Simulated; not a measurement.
# Li4H4Rh, a composed functional: a self-consistent calculation at fixed positions

Program: an electronic-structure code (development build), plane waves with its own PAW datasets. The cell is a slab in vacuum. It was generated, and needn't be a real material.

## Input

Lengths are in Å, energies in eV and positions fractional. Keys for the starting density, mixing and convergence are left out.

```yaml
crystal:
  lattice:
    - [6.310462, 0.0, 0.0]
    - [-0.001353, -4.095018, 0.0]
    - [0.0, 0.0, 19.73670455]
  atoms:
    - { symbol: Li, position: [0.704205, 0.921524, 0.56933033] }
    - { symbol: Li, position: [0.000635, 0.434384, 0.5326771] }
    - { symbol: Li, position: [0.63153, 0.420715, 0.48514544] }
    - { symbol: Li, position: [0.296072, 0.903037, 0.51392584] }
    - { symbol: H, position: [0.626171, 0.941133, 0.46784543] }
    - { symbol: H, position: [0.341024, 0.414171, 0.51084012] }
    - { symbol: H, position: [0.227396, 0.921189, 0.43066967] }
    - { symbol: H, position: [0.987724, 0.895014, 0.53636061] }
    - { symbol: Rh, position: [0.929364, 0.924915, 0.45079136] }
kpoints:
  mp_grid: { grid: [3, 5, 1], shift: [0.5, 0.5, 0.0] }
magnetization:
  spin_polarized: false
scf:
  occupations: { method: fermi_dirac }
  lower_state_search: "off"
hamiltonian:
  pseudopotentials: { kind: paw }
  xc: { exchange: r2scan, correlation: pbesol }
efield:
  axis: 3
  dipole_correction: true
basis:
  ecutwfc: 500
```

## Result

- Free energy: -7309.1106 eV per cell, -812.1234 eV per atom (its zero depends on the PAW datasets)
- Energy extrapolated to zero smearing: -7309.0765 eV per cell
- Valence electrons: 33
- k-points at the start of the run: 8
- Spin: not polarised

Electrons near each atom are the smooth valence density's integral over a sphere (radii in Å: Li 1.40, H 0.66, Rh 1.40). The spheres may overlap, only waves up to 11 Å⁻¹ are summed, and the values aren't ionic charges.

| Atom | Electrons |
|---|---|
| Li 1 | 2.54 |
| Li 2 | 2.72 |
| Li 3 | 2.68 |
| Li 4 | 2.81 |
| H 5 | 0.64 |
| H 6 | 0.62 |
| H 7 | 0.62 |
| H 8 | 0.68 |
| Rh 9 | 16.13 |

Long-wave Fourier components of the smooth valence density, as its integral over the cell times exp(-iG·r), in electrons:

| h k l | d, Å | Re | Im |
|---|---|---|---|
| 0 0 1 | 19.737 | -31.3 | -3.68 |
| 0 0 2 | 9.868 | 26.5 | 6.90 |
| 0 0 3 | 6.579 | -19.8 | -9.21 |
| 1 0 0 | 6.311 | 13.1 | 7.20 |
| 1 0 1 | 6.011 | -11.3 | -10.2 |
| 1 0 -1 | 6.011 | -13.3 | -3.21 |
| 1 0 2 | 5.316 | 7.95 | 11.7 |
| 1 0 -2 | 5.316 | 12.2 | -1.10 |
| 0 0 4 | 4.934 | 12.5 | 10.2 |
| 1 0 3 | 4.554 | -3.63 | -11.6 |
| 1 0 -3 | 4.554 | -10.1 | 4.95 |
| 0 1 0 | 4.095 | 12.8 | 7.03 |
| 0 1 1 | 4.010 | -10.4 | -9.79 |
| 0 1 -1 | 4.010 | -13.4 | -3.34 |

This state isn't known to be the ground state.
